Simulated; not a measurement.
# Hf8O16, PBE +U: a self-consistent calculation at fixed positions

Program: an electronic-structure code (development build), plane waves with its own PAW datasets. The cell is a crystal's, with a point defect. It was generated, and needn't be a real material.

## Input

Lengths are in Å, energies in eV and positions fractional. Keys for the starting density, mixing and convergence are left out.

```yaml
crystal:
  lattice:
    - [0.0, 5.09159144, 5.09159144]
    - [5.09159144, 0.0, 5.09159144]
    - [5.09159144, 5.09159144, 0.0]
  atoms:
    - { symbol: Hf, position: [0.007405672, 0.007405672, 0.007405672] }
    - { symbol: Hf, position: [0.007405672, 0.007405672, 0.477782983] }
    - { symbol: Hf, position: [0.007405672, 0.477782983, 0.007405672] }
    - { symbol: Hf, position: [0.0, 0.5, 0.5] }
    - { symbol: Hf, position: [0.477782983, 0.007405672, 0.007405672] }
    - { symbol: Hf, position: [0.5, 0.0, 0.5] }
    - { symbol: Hf, position: [0.5, 0.5, 0.0] }
    - { symbol: Hf, position: [0.5, 0.5, 0.5] }
    - { symbol: O, position: [0.125, 0.125, 0.125] }
    - { symbol: O, position: [0.125, 0.125, 0.625] }
    - { symbol: O, position: [0.125, 0.625, 0.125] }
    - { symbol: O, position: [0.125, 0.625, 0.625] }
    - { symbol: O, position: [0.625, 0.125, 0.125] }
    - { symbol: O, position: [0.625, 0.125, 0.625] }
    - { symbol: O, position: [0.625, 0.625, 0.125] }
    - { symbol: O, position: [0.625, 0.625, 0.625] }
    - { symbol: O, position: [0.375, 0.375, 0.375] }
    - { symbol: O, position: [0.375, 0.375, 0.875] }
    - { symbol: O, position: [0.375, 0.875, 0.375] }
    - { symbol: O, position: [0.375, 0.875, 0.875] }
    - { symbol: O, position: [0.875, 0.375, 0.375] }
    - { symbol: O, position: [0.875, 0.375, 0.875] }
    - { symbol: O, position: [0.875, 0.875, 0.375] }
    - { symbol: O, position: [0.875, 0.875, 0.875], spin: 1.0 }
kpoints:
  mp_grid: { grid: [3, 3, 3], shift: [0.0, 0.0, 0.0] }
magnetization:
  spin_polarized: true
scf:
  occupations: { method: gaussian, width: 0.0212 }
hamiltonian:
  pseudopotentials: { kind: paw }
  xc: pbe
  hubbard:
    projectors: all-electron-ortho-atomic
    sites: [{ species: O, l: p, u_eff: 5.39 }]
basis:
  ecutwfc: 420
total_charge: 1
```

## Result

- Free energy: -134870.6690 eV per cell, -5619.6112 eV per atom (its zero depends on the PAW datasets)
- Energy extrapolated to zero smearing: -134870.6690 eV per cell
- Valence electrons: 303
- k-points at the start of the run: 14 (the crystal's symmetry wasn't imposed)
- Spin: collinear

Electrons near each atom are the smooth valence density's integral over a sphere (radii in Å: Hf 1.40, O 0.95). The spheres may overlap, only waves up to 11 Å⁻¹ are summed, and the values aren't ionic charges. The spin moments are the program's own, from other spheres that don't overlap.

| Atom | Electrons | Spin moment, μB |
|---|---|---|
| Hf 1 | 23.99 | 0.00 |
| Hf 2 | 23.99 | 0.00 |
| Hf 3 | 23.99 | 0.00 |
| Hf 4 | 23.93 | 0.00 |
| Hf 5 | 23.99 | 0.00 |
| Hf 6 | 23.93 | 0.00 |
| Hf 7 | 23.93 | 0.00 |
| Hf 8 | 23.93 | 0.00 |
| O 9 | 6.00 | 0.01 |
| O 10 | 5.85 | 0.04 |
| O 11 | 5.85 | 0.03 |
| O 12 | 5.85 | 0.03 |
| O 13 | 5.85 | 0.04 |
| O 14 | 5.85 | 0.04 |
| O 15 | 5.85 | 0.03 |
| O 16 | 5.87 | 0.00 |
| O 17 | 5.87 | 0.02 |
| O 18 | 5.89 | 0.00 |
| O 19 | 5.89 | 0.00 |
| O 20 | 5.89 | 0.00 |
| O 21 | 5.89 | 0.00 |
| O 22 | 5.89 | 0.00 |
| O 23 | 5.89 | 0.00 |
| O 24 | 5.58 | 0.73 |

Long-wave Fourier components of the smooth valence density, as its integral over the cell times exp(-iG·r), in electrons:

| h k l | d, Å | Re | Im |
|---|---|---|---|
| 0 0 1 | 5.879 | -0.03 | -6.36 |
| 0 1 0 | 5.879 | 0.00 | -6.34 |
| 1 0 0 | 5.879 | -0.03 | -6.36 |
| 1 1 1 | 5.879 | 0.03 | -6.36 |
| 0 1 1 | 5.092 | 0.00 | -8.17 |
| 1 0 1 | 5.092 | 0.00 | -8.17 |
| 1 1 0 | 5.092 | 0.00 | -8.17 |
| 1 2 1 | 3.600 | -0.46 | 0.00 |
| 2 1 1 | 3.600 | -0.36 | 0.00 |
| 0 1 -1 | 3.600 | 0.46 | 0.00 |
| 1 0 -1 | 3.600 | 0.36 | 0.00 |
| 1 1 2 | 3.600 | -0.36 | 0.00 |
| 1 -1 0 | 3.600 | 0.46 | 0.00 |
| 1 2 2 | 3.070 | -0.62 | 1.79 |

This state isn't known to be the ground state.
